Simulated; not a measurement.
# Tl4Br4, BLYP: a self-consistent calculation at fixed positions

Program: an electronic-structure code (development build), plane waves with its own PAW datasets. The cell is strained, with displaced atoms. It was generated, and needn't be a real material.

## Input

Lengths are in Å, energies in eV and positions fractional. Keys for the starting density, mixing and convergence are left out.

```yaml
crystal:
  lattice:
    - [7.930293, -0.136811, -0.104914]
    - [-0.136811, 7.987265, 0.251829]
    - [-0.052457, 0.125914, 3.916651]
  atoms:
    - { symbol: Tl, position: [0.002184, 0.99505, 0.021971] }
    - { symbol: Tl, position: [0.006346, 0.503896, 0.000371] }
    - { symbol: Tl, position: [0.514618, 0.007055, 0.035105] }
    - { symbol: Tl, position: [0.540477, 0.512176, 0.959808] }
    - { symbol: Br, position: [0.251545, 0.2492, 0.470114] }
    - { symbol: Br, position: [0.244318, 0.72959, 0.465941] }
    - { symbol: Br, position: [0.758412, 0.251092, 0.47354] }
    - { symbol: Br, position: [0.759688, 0.755537, 0.495171] }
kpoints:
  mp_grid: { grid: [3, 3, 5], shift: [0.5, 0.0, 0.0] }
magnetization:
  spin_polarized: false
scf:
  occupations: { method: fermi_dirac, width: 0.0755 }
  lower_state_search: "off"
hamiltonian:
  pseudopotentials: { kind: paw }
  xc: blyp
basis:
  ecutwfc: 420
```

## Result

- Free energy: -57073.9520 eV per cell, -7134.2440 eV per atom (its zero depends on the PAW datasets)
- Energy extrapolated to zero smearing: -57073.9520 eV per cell
- Valence electrons: 80
- k-points at the start of the run: 23
- Spin: not polarised

Electrons near each atom are the smooth valence density's integral over a sphere (radii in Å: Tl 1.40, Br 1.40). The spheres may overlap, only waves up to 11 Å⁻¹ are summed, and the values aren't ionic charges.

| Atom | Electrons |
|---|---|
| Tl 1 | 11.14 |
| Tl 2 | 11.16 |
| Tl 3 | 11.13 |
| Tl 4 | 11.15 |
| Br 5 | 6.05 |
| Br 6 | 6.06 |
| Br 7 | 6.07 |
| Br 8 | 6.08 |

Long-wave Fourier components of the smooth valence density, as its integral over the cell times exp(-iG·r), in electrons:

| h k l | d, Å | Re | Im |
|---|---|---|---|
| 0 1 0 | 7.972 | -0.58 | 0.93 |
| 1 0 0 | 7.925 | 1.30 | 3.29 |
| 1 -1 0 | 5.716 | -0.14 | -1.13 |
| 1 1 0 | 5.529 | -0.51 | -0.01 |
| 0 2 0 | 3.986 | 17.8 | -2.77 |
| 2 0 0 | 3.962 | 16.6 | -6.02 |
| 0 0 1 | 3.910 | 17.4 | -3.45 |
| 1 -2 0 | 3.609 | 0.85 | 0.26 |
| 0 1 1 | 3.601 | -0.29 | -4.08 |
| 2 -1 0 | 3.596 | 0.73 | 2.22 |
| 1 0 -1 | 3.542 | 1.28 | 3.55 |
| 1 2 0 | 3.514 | -1.06 | 4.18 |
| 2 1 0 | 3.502 | 1.78 | 3.54 |
| 1 0 1 | 3.472 | -0.96 | 0.81 |

This state isn't known to be the ground state.
